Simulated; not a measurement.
# Se8PbMo6, r2SCAN: a self-consistent calculation at fixed positions

Program: an electronic-structure code (development build), plane waves with its own PAW datasets. The cell is a known structure type with other elements put in, at an estimated volume. It was generated, and needn't be a real material.

## Input

Lengths are in Å, energies in eV and positions fractional. Keys for the starting density, mixing and convergence are left out.

```yaml
crystal:
  lattice:
    - [4.86120579, 2.80661481, 4.03144958]
    - [-4.86120579, 2.80661481, 4.03144958]
    - [0.0, -5.61323976, 4.03144958]
  atoms:
    - { symbol: Se, position: [0.243, 0.243, 0.243] }
    - { symbol: Se, position: [0.757, 0.757, 0.757] }
    - { symbol: Se, position: [0.3827, 0.1233, 0.7435] }
    - { symbol: Se, position: [0.7435, 0.3827, 0.1233] }
    - { symbol: Se, position: [0.1233, 0.7435, 0.3827] }
    - { symbol: Se, position: [0.6173, 0.8767, 0.2565] }
    - { symbol: Se, position: [0.2565, 0.6173, 0.8767] }
    - { symbol: Se, position: [0.8767, 0.2565, 0.6173] }
    - { symbol: Pb, position: [0.0, 0.0, 0.0] }
    - { symbol: Mo, position: [0.228, 0.4144, 0.5627] }
    - { symbol: Mo, position: [0.5627, 0.228, 0.4144] }
    - { symbol: Mo, position: [0.4144, 0.5627, 0.228] }
    - { symbol: Mo, position: [0.772, 0.5856, 0.4373] }
    - { symbol: Mo, position: [0.4373, 0.772, 0.5856] }
    - { symbol: Mo, position: [0.5856, 0.4373, 0.772] }
kpoints:
  mp_grid: { grid: [3, 3, 3], shift: [0.0, 0.0, 0.0] }
magnetization:
  spin_polarized: false
scf:
  occupations: { method: fermi_dirac }
  lower_state_search: "off"
hamiltonian:
  pseudopotentials: { kind: paw }
  xc: r2scan
basis:
  ecutwfc: 500
```

## Result

- Free energy: -85559.8819 eV per cell, -5703.9921 eV per atom (its zero depends on the PAW datasets)
- Energy extrapolated to zero smearing: -85559.7295 eV per cell
- Valence electrons: 226
- k-points at the start of the run: 6
- Spin: not polarised

Electrons near each atom are the smooth valence density's integral over a sphere (radii in Å: Se 1.40, Pb 1.40, Mo 1.40). The spheres may overlap, only waves up to 11 Å⁻¹ are summed, and the values aren't ionic charges.

| Atom | Electrons |
|---|---|
| Se 1 | 15.26 |
| Se 2 | 15.26 |
| Se 3 | 15.19 |
| Se 4 | 15.19 |
| Se 5 | 15.19 |
| Se 6 | 15.19 |
| Se 7 | 15.19 |
| Se 8 | 15.19 |
| Pb 9 | 11.82 |
| Mo 10 | 12.68 |
| Mo 11 | 12.68 |
| Mo 12 | 12.68 |
| Mo 13 | 12.68 |
| Mo 14 | 12.68 |
| Mo 15 | 12.68 |

Long-wave Fourier components of the smooth valence density, as its integral over the cell times exp(-iG·r), in electrons:

| h k l | d, Å | Re | Im |
|---|---|---|---|
| 0 0 1 | 6.910 | -29.2 | 0.00 |
| 0 1 0 | 6.910 | -29.2 | 0.00 |
| 1 0 0 | 6.910 | -29.2 | 0.00 |
| 1 1 0 | 4.912 | 7.12 | 0.00 |
| 0 1 1 | 4.912 | 7.12 | 0.00 |
| 1 0 1 | 4.912 | 7.12 | 0.00 |
| 0 1 -1 | 4.861 | 9.51 | 0.00 |
| 1 0 -1 | 4.861 | 9.51 | 0.00 |
| 1 -1 0 | 4.861 | 9.51 | 0.00 |
| 1 1 1 | 4.031 | 22.4 | 0.00 |
| 1 1 -1 | 3.976 | 15.3 | 0.00 |
| 1 -1 1 | 3.976 | 15.3 | 0.00 |
| 1 -1 -1 | 3.976 | 15.3 | 0.00 |
| 0 0 2 | 3.455 | -32.0 | 0.00 |

This state isn't known to be the ground state.
